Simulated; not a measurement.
# Ni6Eu2Na2, r2SCAN: a self-consistent calculation at fixed positions

Program: an electronic-structure code (development build), plane waves with its own PAW datasets. The cell is a known structure type with other elements put in, at an estimated volume. It was generated, and needn't be a real material.

## Input

Lengths are in Å, energies in eV and positions fractional. Keys for the starting density, mixing and convergence are left out.

```yaml
crystal:
  lattice:
    - [5.541341, 0.0, 0.0]
    - [0.0, 5.541341, 0.0]
    - [0.0, 0.0, 5.229129]
  atoms:
    - { symbol: Ni, position: [0.0, 0.5, 0.1451] }
    - { symbol: Ni, position: [0.5, 0.0, 0.8549] }
    - { symbol: Ni, position: [0.25, 0.25, 0.5] }
    - { symbol: Ni, position: [0.25, 0.75, 0.5] }
    - { symbol: Ni, position: [0.75, 0.75, 0.5] }
    - { symbol: Ni, position: [0.75, 0.25, 0.5] }
    - { symbol: Eu, position: [0.0, 0.0, 0.0] }
    - { symbol: Eu, position: [0.5, 0.5, 0.0] }
    - { symbol: Na, position: [0.0, 0.5, 0.7211] }
    - { symbol: Na, position: [0.5, 0.0, 0.2789] }
kpoints:
  mp_grid: { grid: [3, 3, 4], shift: [0.5, 0.5, 0.5] }
magnetization:
  spin_polarized: false
scf:
  occupations: { method: fermi_dirac }
  lower_state_search: standard
hamiltonian:
  pseudopotentials: { kind: paw }
  xc: r2scan
basis:
  ecutwfc: 500
```

## Result

- Free energy: -55587.8513 eV per cell, -5558.7851 eV per atom (its zero depends on the PAW datasets)
- Energy extrapolated to zero smearing: -55587.6678 eV per cell
- Valence electrons: 160
- k-points at the start of the run: 18 (the crystal's symmetry wasn't imposed)
- Spin: not polarised

Electrons near each atom are the smooth valence density's integral over a sphere (radii in Å: Ni 1.38, Eu 1.40, Na 1.40). The spheres may overlap, only waves up to 11 Å⁻¹ are summed, and the values aren't ionic charges.

| Atom | Electrons |
|---|---|
| Ni 1 | 17.66 |
| Ni 2 | 17.66 |
| Ni 3 | 17.46 |
| Ni 4 | 17.46 |
| Ni 5 | 17.46 |
| Ni 6 | 17.46 |
| Eu 7 | 14.69 |
| Eu 8 | 14.69 |
| Na 9 | 9.24 |
| Na 10 | 9.24 |

Long-wave Fourier components of the smooth valence density, as its integral over the cell times exp(-iG·r), in electrons:

| h k l | d, Å | Re | Im |
|---|---|---|---|
| 0 0 1 | 5.229 | -21.0 | -0.01 |
| 1 1 0 | 3.918 | -21.6 | 0.00 |
| 1 -1 0 | 3.918 | -21.6 | 0.00 |
| 0 1 1 | 3.803 | 0.01 | 9.53 |
| 0 1 -1 | 3.803 | 0.01 | -9.53 |
| 1 0 1 | 3.803 | -0.01 | -9.53 |
| 1 0 -1 | 3.803 | -0.01 | 9.53 |
| 1 1 1 | 3.136 | 5.14 | 0.00 |
| 1 1 -1 | 3.136 | 5.14 | 0.00 |
| 1 -1 1 | 3.136 | 5.14 | 0.00 |
| 1 -1 -1 | 3.136 | 5.15 | 0.00 |
| 0 2 0 | 2.771 | 4.32 | 0.00 |
| 2 0 0 | 2.771 | 4.32 | 0.00 |
| 0 0 2 | 2.615 | 49.7 | -0.01 |

This state isn't known to be the ground state.
